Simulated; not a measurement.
# Tb2O4, r2SCAN +U: a self-consistent calculation at fixed positions

Program: an electronic-structure code (development build), plane waves with its own PAW datasets. The cell is a known structure type with other elements put in, at an estimated volume. It was generated, and needn't be a real material.

## Input

Lengths are in Å, energies in eV and positions fractional. Keys for the starting density, mixing and convergence are left out.

```yaml
crystal:
  lattice:
    - [2.5505238, 2.5505238, 0.0]
    - [-2.5505238, 2.5505238, 0.0]
    - [0.0, 0.0, 5.10104761]
  atoms:
    - { symbol: Tb, position: [0.0, 0.0, 0.0], spin: 7.0 }
    - { symbol: Tb, position: [0.5, 0.5, 0.5], spin: -7.0 }
    - { symbol: O, position: [0.5, 0.0, 0.25] }
    - { symbol: O, position: [0.0, 0.5, 0.75] }
    - { symbol: O, position: [0.5, 0.0, 0.75] }
    - { symbol: O, position: [0.0, 0.5, 0.25] }
kpoints:
  mp_grid: { grid: [5, 5, 4], shift: [0.5, 0.5, 0.5] }
magnetization:
  spin_polarized: true
scf:
  occupations: { method: fermi_dirac, width: 0.0146 }
hamiltonian:
  pseudopotentials: { kind: paw }
  xc: r2scan
  hubbard:
    projectors: all-electron-ortho-atomic
    sites: [{ species: Tb, l: f, u_eff: 4.29 }]
basis:
  ecutwfc: 500
```

## Result

- Free energy: -22195.3856 eV per cell, -3699.2309 eV per atom (its zero depends on the PAW datasets)
- Energy extrapolated to zero smearing: -22195.3856 eV per cell
- Valence electrons: 62
- k-points at the start of the run: 12
- Spin: collinear
- Total spin moment of the cell: about 0.0 μB

Electrons near each atom are the smooth valence density's integral over a sphere (radii in Å: Tb 1.40, O 0.95). The spheres may overlap, only waves up to 11 Å⁻¹ are summed, and the values aren't ionic charges. The spin moments are the program's own, from other spheres that don't overlap.

| Atom | Electrons | Spin moment, μB |
|---|---|---|
| Tb 1 | 17.00 | 6.58 |
| Tb 2 | 17.00 | -6.58 |
| O 3 | 5.84 | 0.00 |
| O 4 | 5.84 | 0.00 |
| O 5 | 5.84 | 0.00 |
| O 6 | 5.84 | 0.00 |

Long-wave Fourier components of the smooth valence density, as its integral over the cell times exp(-iG·r), in electrons:

| h k l | d, Å | Re | Im |
|---|---|---|---|
| 0 1 1 | 2.945 | 22.4 | 0.00 |
| 0 1 -1 | 2.945 | 22.4 | 0.00 |
| 1 0 1 | 2.945 | 22.4 | 0.00 |
| 1 0 -1 | 2.945 | 22.4 | 0.00 |
| 0 0 2 | 2.550 | 3.34 | 0.00 |
| 1 1 0 | 2.550 | 3.35 | 0.00 |
| 1 -1 0 | 2.550 | 3.35 | 0.00 |
| 1 1 2 | 1.804 | 23.1 | 0.00 |
| 1 1 -2 | 1.804 | 23.1 | 0.00 |
| 1 -1 2 | 1.804 | 23.1 | 0.00 |
| 1 -1 -2 | 1.804 | 23.1 | 0.00 |
| 0 2 0 | 1.804 | 23.1 | 0.00 |
| 2 0 0 | 1.804 | 23.1 | 0.00 |
| 0 1 3 | 1.538 | 9.34 | 0.00 |

This state isn't known to be the ground state. An open f shell has many self-consistent states, and a run often ends in a higher one.
